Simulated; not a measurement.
# N2P2S6, r2SCAN: a self-consistent calculation at fixed positions

Program: an electronic-structure code (development build), plane waves with its own PAW datasets. The cell is a known structure type with other elements put in, then strained and with its atoms displaced. It was generated, and needn't be a real material.

## Input

Lengths are in Å, energies in eV and positions fractional. Keys for the starting density, mixing and convergence are left out.

```yaml
crystal:
  lattice:
    - [5.497885, 3.476232, 0.023874]
    - [5.499596, -3.478945, -0.060578]
    - [3.77298, -0.064895, -5.30066]
  atoms:
    - { symbol: "N", position: [0.244693, 0.755158, 0.000414] }
    - { symbol: "N", position: [0.764989, 0.234001, 0.001643] }
    - { symbol: P, position: [0.160922, 0.149849, 0.424922] }
    - { symbol: P, position: [0.853012, 0.845599, 0.58061] }
    - { symbol: S, position: [0.768975, 0.224174, 0.50313] }
    - { symbol: S, position: [0.225687, 0.777612, 0.503087] }
    - { symbol: S, position: [0.189756, 0.197458, 0.679947] }
    - { symbol: S, position: [0.800734, 0.799015, 0.328138] }
    - { symbol: S, position: [0.335049, 0.315352, 0.060876] }
    - { symbol: S, position: [0.682166, 0.678471, 0.947142] }
kpoints:
  mp_grid: { grid: [3, 4, 4], shift: [0.5, 0.5, 0.5] }
magnetization:
  spin_polarized: false
scf:
  occupations: { method: fermi_dirac }
  lower_state_search: "off"
hamiltonian:
  pseudopotentials: { kind: paw }
  xc: r2scan
basis:
  ecutwfc: 500
```

## Result

- Free energy: -7711.7467 eV per cell, -771.1747 eV per atom (its zero depends on the PAW datasets)
- Energy extrapolated to zero smearing: -7711.6482 eV per cell
- Valence electrons: 56
- k-points at the start of the run: 24
- Spin: not polarised

Electrons near each atom are the smooth valence density's integral over a sphere (radii in Å: N 1.02, P 1.39, S 1.32). The spheres may overlap, only waves up to 11 Å⁻¹ are summed, and the values aren't ionic charges.

| Atom | Electrons |
|---|---|
| N 1 | 4.13 |
| N 2 | 4.14 |
| P 3 | 5.60 |
| P 4 | 5.56 |
| S 5 | 5.40 |
| S 6 | 5.50 |
| S 7 | 5.38 |
| S 8 | 5.28 |
| S 9 | 5.28 |
| S 10 | 5.27 |

Long-wave Fourier components of the smooth valence density, as its integral over the cell times exp(-iG·r), in electrons:

| h k l | d, Å | Re | Im |
|---|---|---|---|
| 1 0 0 | 5.525 | 4.75 | 0.17 |
| 0 1 0 | 5.452 | 5.26 | 0.02 |
| 0 0 1 | 5.287 | -1.93 | 0.12 |
| 1 1 1 | 5.232 | 4.28 | 0.37 |
| 0 1 1 | 4.798 | -6.58 | 0.06 |
| 1 0 1 | 4.704 | -6.57 | 0.83 |
| 1 1 0 | 4.469 | 3.08 | 0.09 |
| 1 -1 0 | 3.477 | 3.53 | -0.25 |
| 1 0 -1 | 3.299 | -7.31 | -0.29 |
| 1 1 2 | 3.252 | 14.6 | -0.42 |
| 2 1 1 | 3.242 | 7.70 | -0.94 |
| 1 2 1 | 3.242 | 6.99 | -0.28 |
| 0 1 -1 | 3.238 | -6.98 | -0.22 |
| 1 -1 -1 | 2.938 | -1.92 | 0.32 |

This state isn't known to be the ground state.
